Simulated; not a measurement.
# Sr4Pd4Co2, a composed functional: a self-consistent calculation at fixed positions

Program: an electronic-structure code (development build), plane waves with its own PAW datasets. The cell is a known structure type with other elements put in, at an estimated volume. It was generated, and needn't be a real material.

## Input

Lengths are in Å, energies in eV and positions fractional. Keys for the starting density, mixing and convergence are left out.

```yaml
crystal:
  lattice:
    - [-5.108554, 0.0, 2.964575]
    - [5.108554, 0.0, 2.964575]
    - [0.0, 7.643528, 2.964575]
  atoms:
    - { symbol: Sr, position: [0.30638, 0.6416, 0.09872] }
    - { symbol: Sr, position: [0.74032, 0.4051, 0.90128] }
    - { symbol: Sr, position: [0.3916, 0.55638, 0.59872] }
    - { symbol: Sr, position: [0.1551, 0.99032, 0.40128] }
    - { symbol: Pd, position: [0.74642, 0.069, 0.24458] }
    - { symbol: Pd, position: [0.31358, 0.991, 0.75542] }
    - { symbol: Pd, position: [0.819, 0.99642, 0.74458] }
    - { symbol: Pd, position: [0.741, 0.56358, 0.25542] }
    - { symbol: Co, position: [0.0, 0.0, 0.0] }
    - { symbol: Co, position: [0.75, 0.25, 0.5] }
kpoints:
  mp_grid: { grid: [4, 4, 3], shift: [0.5, 0.5, 0.0] }
magnetization:
  spin_polarized: false
scf:
  occupations: { method: fermi_dirac, width: 0.0455 }
  lower_state_search: "off"
hamiltonian:
  pseudopotentials: { kind: paw }
  xc: { exchange: { pbe: 0.41, slater: 0.59 }, correlation: pbesol }
basis:
  ecutwfc: 420
```

## Result

- Free energy: -51524.1928 eV per cell, -5152.4193 eV per atom (its zero depends on the PAW datasets)
- Energy extrapolated to zero smearing: -51524.1441 eV per cell
- Valence electrons: 146
- k-points at the start of the run: 16
- Spin: not polarised

Electrons near each atom are the smooth valence density's integral over a sphere (radii in Å: Sr 1.40, Pd 1.40, Co 1.39). The spheres may overlap, only waves up to 11 Å⁻¹ are summed, and the values aren't ionic charges.

| Atom | Electrons |
|---|---|
| Sr 1 | 8.07 |
| Sr 2 | 8.07 |
| Sr 3 | 8.07 |
| Sr 4 | 8.07 |
| Pd 5 | 17.31 |
| Pd 6 | 17.31 |
| Pd 7 | 17.31 |
| Pd 8 | 17.31 |
| Co 9 | 16.51 |
| Co 10 | 16.51 |

Long-wave Fourier components of the smooth valence density, as its integral over the cell times exp(-iG·r), in electrons:

| h k l | d, Å | Re | Im |
|---|---|---|---|
| 0 1 0 | 4.862 | 35.3 | -9.91 |
| 0 1 1 | 4.862 | 9.91 | 35.3 |
| 1 0 0 | 4.862 | 9.91 | 35.3 |
| 1 0 1 | 4.862 | 35.3 | -9.91 |
| 1 -1 1 | 4.247 | 17.4 | 0.00 |
| 1 -1 -1 | 4.247 | 17.4 | 0.00 |
| 0 0 2 | 3.822 | -18.8 | 0.00 |
| 0 1 2 | 3.615 | -7.21 | -5.61 |
| 0 1 -1 | 3.615 | 5.61 | -7.21 |
| 1 0 2 | 3.615 | 5.61 | -7.21 |
| 1 0 -1 | 3.615 | -7.21 | -5.61 |
| 1 -1 2 | 3.060 | 18.3 | 0.00 |
| 1 -1 -2 | 3.060 | -18.3 | 0.00 |
| 1 -2 0 | 2.900 | 4.35 | -4.69 |

This state isn't known to be the ground state.
